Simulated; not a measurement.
# Ge6Lu6Ir4, r2SCAN: a self-consistent calculation at fixed positions

Program: an electronic-structure code (development build), plane waves with its own PAW datasets. The cell is strained, with displaced atoms. It was generated, and needn't be a real material.

## Input

Lengths are in Å, energies in eV and positions fractional. Keys for the starting density, mixing and convergence are left out.

```yaml
crystal:
  lattice:
    - [4.375521, 0.179907, 0.039703]
    - [1.972821, -5.028725, 0.244202]
    - [-0.130224, 0.615924, -13.82252]
  atoms:
    - { symbol: Ge, position: [0.864431, 0.310512, 0.749777] }
    - { symbol: Ge, position: [0.144604, 0.681472, 0.259531] }
    - { symbol: Lu, position: [0.410857, 0.189035, 0.891434] }
    - { symbol: Lu, position: [0.598291, 0.846576, 0.389888] }
    - { symbol: Lu, position: [0.619241, 0.808615, 0.106152] }
    - { symbol: Lu, position: [0.397295, 0.19762, 0.611279] }
    - { symbol: Ir, position: [0.672997, 0.58929, 0.893568] }
    - { symbol: Ir, position: [0.321109, 0.392298, 0.389557] }
    - { symbol: Ir, position: [0.294817, 0.40242, 0.103977] }
    - { symbol: Ir, position: [0.693377, 0.604777, 0.598643] }
    - { symbol: Ge, position: [0.10772, 0.774058, 0.970493] }
    - { symbol: Ge, position: [0.889979, 0.22601, 0.464869] }
    - { symbol: Ge, position: [0.867917, 0.241679, 0.030685] }
    - { symbol: Ge, position: [0.118835, 0.722326, 0.540704] }
    - { symbol: Lu, position: [0.125108, 0.743177, 0.756124] }
    - { symbol: Lu, position: [0.862237, 0.289645, 0.254149] }
kpoints:
  mp_grid: { grid: [4, 4, 2], shift: [0.5, 0.0, 0.0] }
magnetization:
  spin_polarized: false
scf:
  occupations: { method: cold, width: 0.0208 }
  lower_state_search: "off"
hamiltonian:
  pseudopotentials: { kind: paw }
  xc: r2scan
basis:
  ecutwfc: 500
```

## Result

- Free energy: -162088.3880 eV per cell, -10130.5242 eV per atom (its zero depends on the PAW datasets)
- Energy extrapolated to zero smearing: -162088.3877 eV per cell
- Valence electrons: 302
- k-points at the start of the run: 16
- Spin: not polarised

Electrons near each atom are the smooth valence density's integral over a sphere (radii in Å: Ge 1.40, Lu 1.40, Ir 1.40). The spheres may overlap, only waves up to 11 Å⁻¹ are summed, and the values aren't ionic charges.

| Atom | Electrons |
|---|---|
| Ge 1 | 13.32 |
| Ge 2 | 13.35 |
| Lu 3 | 22.92 |
| Lu 4 | 22.91 |
| Lu 5 | 22.89 |
| Lu 6 | 22.88 |
| Ir 7 | 16.25 |
| Ir 8 | 16.23 |
| Ir 9 | 16.17 |
| Ir 10 | 16.21 |
| Ge 11 | 13.27 |
| Ge 12 | 13.20 |
| Ge 13 | 13.34 |
| Ge 14 | 13.34 |
| Lu 15 | 22.86 |
| Lu 16 | 22.93 |

Long-wave Fourier components of the smooth valence density, as its integral over the cell times exp(-iG·r), in electrons:

| h k l | d, Å | Re | Im |
|---|---|---|---|
| 0 0 1 | 13.780 | 0.33 | 0.04 |
| 0 0 2 | 6.890 | 8.89 | 4.28 |
| 0 1 0 | 5.090 | -24.2 | -3.17 |
| 0 1 -1 | 4.920 | 0.63 | 0.92 |
| 0 1 1 | 4.642 | -1.28 | 3.44 |
| 0 0 3 | 4.593 | 5.54 | 0.86 |
| 0 1 -2 | 4.281 | 9.69 | -5.32 |
| 1 0 0 | 4.139 | -8.55 | 3.53 |
| 1 0 1 | 3.979 | 19.6 | 2.03 |
| 1 0 -1 | 3.949 | -19.8 | 2.20 |
| 0 1 2 | 3.929 | 15.8 | 6.00 |
| 1 1 0 | 3.893 | -14.0 | 7.64 |
| 1 1 -1 | 3.802 | 16.0 | -7.18 |
| 1 1 1 | 3.693 | -7.97 | 3.05 |

This state isn't known to be the ground state.
